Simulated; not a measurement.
# Pd3B2, r2SCAN with spin-orbit coupling: a self-consistent calculation at fixed positions

Program: an electronic-structure code (development build), plane waves with its own PAW datasets. The cell is a crystal's, with a point defect. It was generated, and needn't be a real material.

## Input

Lengths are in Å, energies in eV and positions fractional. Keys for the starting density, mixing and convergence are left out.

```yaml
crystal:
  lattice:
    - [4.582069, 0.000107, 0.003262]
    - [0.000117, 5.024134, 0.002668]
    - [0.002162, 0.001618, 3.042826]
  atoms:
    - { symbol: Pd, position: [0.218495, 0.374991, 0.078107] }
    - { symbol: Pd, position: [0.774237, 0.138781, 0.458888] }
    - { symbol: Pd, position: [0.272456, 0.873314, 0.368568] }
    - { symbol: B, position: [0.981063, 0.98103, 0.987825] }
    - { symbol: B, position: [0.554136, 0.478613, 0.552539] }
kpoints:
  mp_grid: { grid: [4, 4, 6], shift: [0.5, 0.0, 0.5] }
magnetization:
  noncollinear: true
  spin_orbit: true
scf:
  occupations: { method: fermi_dirac }
hamiltonian:
  pseudopotentials: { kind: paw_fr }
  xc: r2scan
basis:
  ecutwfc: 500
```

## Result

- Free energy: -21246.0916 eV per cell, -4249.2183 eV per atom (its zero depends on the PAW datasets)
- Energy extrapolated to zero smearing: -21246.0594 eV per cell
- Valence electrons: 60
- k-points at the start of the run: 48
- Spin: spinor wavefunctions, with every site's spin moment under 0.01 μB

Electrons near each atom are the smooth valence density's integral over a sphere (radii in Å: Pd 1.40, B 1.15). The spheres may overlap, only waves up to 11 Å⁻¹ are summed, and the values aren't ionic charges.

| Atom | Electrons |
|---|---|
| Pd 1 | 17.46 |
| Pd 2 | 17.91 |
| Pd 3 | 17.63 |
| B 4 | 3.46 |
| B 5 | 2.60 |

Long-wave Fourier components of the smooth valence density, as its integral over the cell times exp(-iG·r), in electrons:

| h k l | d, Å | Re | Im |
|---|---|---|---|
| 0 1 0 | 5.024 | 9.67 | -11.5 |
| 1 0 0 | 4.582 | 3.23 | -13.6 |
| 1 1 0 | 3.386 | 11.0 | 3.64 |
| 1 -1 0 | 3.385 | -8.53 | 11.8 |
| 0 0 1 | 3.043 | -8.79 | -16.7 |
| 0 1 1 | 2.604 | -15.7 | -7.31 |
| 0 1 -1 | 2.602 | -15.7 | 0.26 |
| 1 0 1 | 2.537 | -6.61 | -12.2 |
| 1 0 -1 | 2.533 | 12.4 | -11.1 |
| 0 2 0 | 2.512 | -0.14 | 10.5 |
| 2 0 0 | 2.291 | -24.0 | 1.50 |
| 1 1 1 | 2.265 | -18.9 | 2.65 |
| 1 -1 1 | 2.263 | 16.2 | 8.44 |
| 1 -1 -1 | 2.263 | 13.5 | -0.64 |

This state isn't known to be the ground state.
